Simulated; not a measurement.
# Ca2Al2F10, r2SCAN: a self-consistent calculation at fixed positions

Program: an electronic-structure code (development build), plane waves with its own PAW datasets. The cell is a slab in vacuum. It was generated, and needn't be a real material.

## Input

Lengths are in Å, energies in eV and positions fractional. Keys for the starting density, mixing and convergence are left out.

```yaml
crystal:
  lattice:
    - [6.020366, 0.0, 0.0]
    - [-3.385025, -9.662468, 0.0]
    - [0.0, 0.0, 13.496998]
  atoms:
    - { symbol: Ca, position: [0.312689, 0.942563, 0.132858] }
    - { symbol: Ca, position: [0.424033, 0.280425, 0.017946] }
    - { symbol: Al, position: [0.898387, 0.10664, 0.071848] }
    - { symbol: Al, position: [0.735584, 0.774427, 0.179968] }
    - { symbol: F, position: [0.733702, 0.939684, 0.130259] }
    - { symbol: F, position: [0.002931, 0.281828, 0.021384] }
    - { symbol: F, position: [0.604418, 0.13963, 0.061136] }
    - { symbol: F, position: [0.422731, 0.759368, 0.182164] }
    - { symbol: F, position: [0.162385, 0.09773, 0.058474] }
    - { symbol: F, position: [0.024276, 0.813289, 0.171949] }
    - { symbol: F, position: [0.487382, 0.374434, 0.172288] }
    - { symbol: F, position: [0.059799, 0.530595, 0.085319] }
    - { symbol: F, position: [0.943675, 0.185418, 0.190805] }
    - { symbol: F, position: [0.679517, 0.710624, 0.069148] }
kpoints:
  mp_grid: { grid: [3, 2, 1], shift: [0.0, 0.0, 0.0] }
magnetization:
  spin_polarized: false
scf:
  occupations: { method: cold, width: 0.0283 }
  lower_state_search: "off"
hamiltonian:
  pseudopotentials: { kind: paw }
  xc: r2scan
basis:
  ecutwfc: 500
```

## Result

- Free energy: -12832.3304 eV per cell, -916.5950 eV per atom (its zero depends on the PAW datasets)
- Energy extrapolated to zero smearing: -12832.3304 eV per cell
- Valence electrons: 96
- k-points at the start of the run: 4
- Spin: not polarised

Electrons near each atom are the smooth valence density's integral over a sphere (radii in Å: Ca 1.40, Al 1.40, F 0.96). The spheres may overlap, only waves up to 11 Å⁻¹ are summed, and the values aren't ionic charges.

| Atom | Electrons |
|---|---|
| Ca 1 | 8.72 |
| Ca 2 | 8.52 |
| Al 3 | 4.54 |
| Al 4 | 4.69 |
| F 5 | 6.84 |
| F 6 | 6.73 |
| F 7 | 6.79 |
| F 8 | 6.75 |
| F 9 | 6.89 |
| F 10 | 6.89 |
| F 11 | 6.64 |
| F 12 | 6.55 |
| F 13 | 6.76 |
| F 14 | 6.82 |

Long-wave Fourier components of the smooth valence density, as the integral over the cell of the density times exp(-iG·r), in electrons:

| h k l | d, Å | Re | Im |
|---|---|---|---|
| 0 0 1 | 13.497 | 68.2 | -54.8 |
| 0 1 0 | 9.662 | 15.5 | -8.56 |
| 0 1 1 | 7.857 | 14.6 | -22.9 |
| 0 1 -1 | 7.857 | 5.29 | -0.34 |
| 0 0 2 | 6.748 | 13.8 | -63.6 |
| 1 -1 0 | 5.808 | 4.88 | 3.25 |
| 1 0 0 | 5.682 | -0.81 | -2.44 |
| 0 1 2 | 5.533 | 2.51 | -31.1 |
| 0 1 -2 | 5.533 | -5.39 | -4.13 |
| 1 -1 1 | 5.335 | 7.04 | -0.65 |
| 1 -1 -1 | 5.335 | 0.60 | 2.00 |
| 1 0 1 | 5.237 | -1.24 | -1.26 |
| 1 0 -1 | 5.237 | 0.05 | -2.48 |
| 0 2 0 | 4.831 | -17.9 | 2.81 |

This state isn't known to be the ground state.
